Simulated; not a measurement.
# O3PrCr, PBE: a self-consistent calculation at fixed positions

Program: an electronic-structure code (development build), plane waves with its own PAW datasets. The cell is strained, with displaced atoms. It was generated, and needn't be a real material.

## Input

Lengths are in Å, energies in eV and positions fractional. Keys for the starting density, mixing and convergence are left out.

```yaml
crystal:
  lattice:
    - [3.748911, 0.10984, -0.091232]
    - [0.10984, 3.955182, 0.110423]
    - [-0.091232, 0.110423, 3.673779]
  atoms:
    - { symbol: O, position: [0.493967, 0.511137, 0.022031] }
    - { symbol: O, position: [0.001594, 0.474707, 0.510619] }
    - { symbol: O, position: [0.514728, 0.992129, 0.520985] }
    - { symbol: Pr, position: [0.0094, 0.949967, 0.98278] }
    - { symbol: Cr, position: [0.463581, 0.490934, 0.48089] }
kpoints:
  mp_grid: { grid: [5, 5, 5], shift: [0.5, 0.0, 0.0] }
magnetization:
  spin_polarized: false
scf:
  occupations: { method: fermi_dirac }
  lower_state_search: "off"
hamiltonian:
  pseudopotentials: { kind: paw }
  xc: pbe
basis:
  ecutwfc: 420
```

## Result

- Free energy: -12018.3816 eV per cell, -2403.6763 eV per atom (its zero depends on the PAW datasets)
- Energy extrapolated to zero smearing: -12018.1628 eV per cell
- Valence electrons: 45
- k-points at the start of the run: 63
- Spin: not polarised

Electrons near each atom are the smooth valence density's integral over a sphere (radii in Å: O 0.95, Pr 1.40, Cr 1.40). The spheres may overlap, only waves up to 11 Å⁻¹ are summed, and the values aren't ionic charges.

| Atom | Electrons |
|---|---|
| O 1 | 5.83 |
| O 2 | 5.79 |
| O 3 | 5.72 |
| Pr 4 | 10.45 |
| Cr 5 | 15.40 |

Long-wave Fourier components of the smooth valence density, as the integral over the cell of the density times exp(-iG·r), in electrons:

| h k l | d, Å | Re | Im |
|---|---|---|---|
| 0 1 0 | 3.945 | -8.48 | 1.61 |
| 1 0 0 | 3.741 | -7.96 | -2.63 |
| 0 0 1 | 3.666 | -8.23 | -0.17 |
| 1 1 0 | 2.798 | 9.25 | 3.24 |
| 0 1 1 | 2.769 | 9.12 | 5.28 |
| 1 0 -1 | 2.688 | 9.23 | -0.67 |
| 1 -1 0 | 2.638 | 8.62 | 1.49 |
| 0 1 -1 | 2.608 | 8.75 | 0.28 |
| 1 0 1 | 2.553 | 8.06 | 2.89 |
| 1 1 1 | 2.229 | 6.63 | -2.72 |
| 1 -1 -1 | 2.223 | 5.82 | -1.45 |
| 1 1 -1 | 2.220 | 6.23 | 0.69 |
| 1 -1 1 | 2.067 | 5.37 | -4.41 |
| 0 2 0 | 1.972 | 17.0 | 2.91 |

This state isn't known to be the ground state. Spin polarisation was switched off, and a magnetic state may lie much lower.
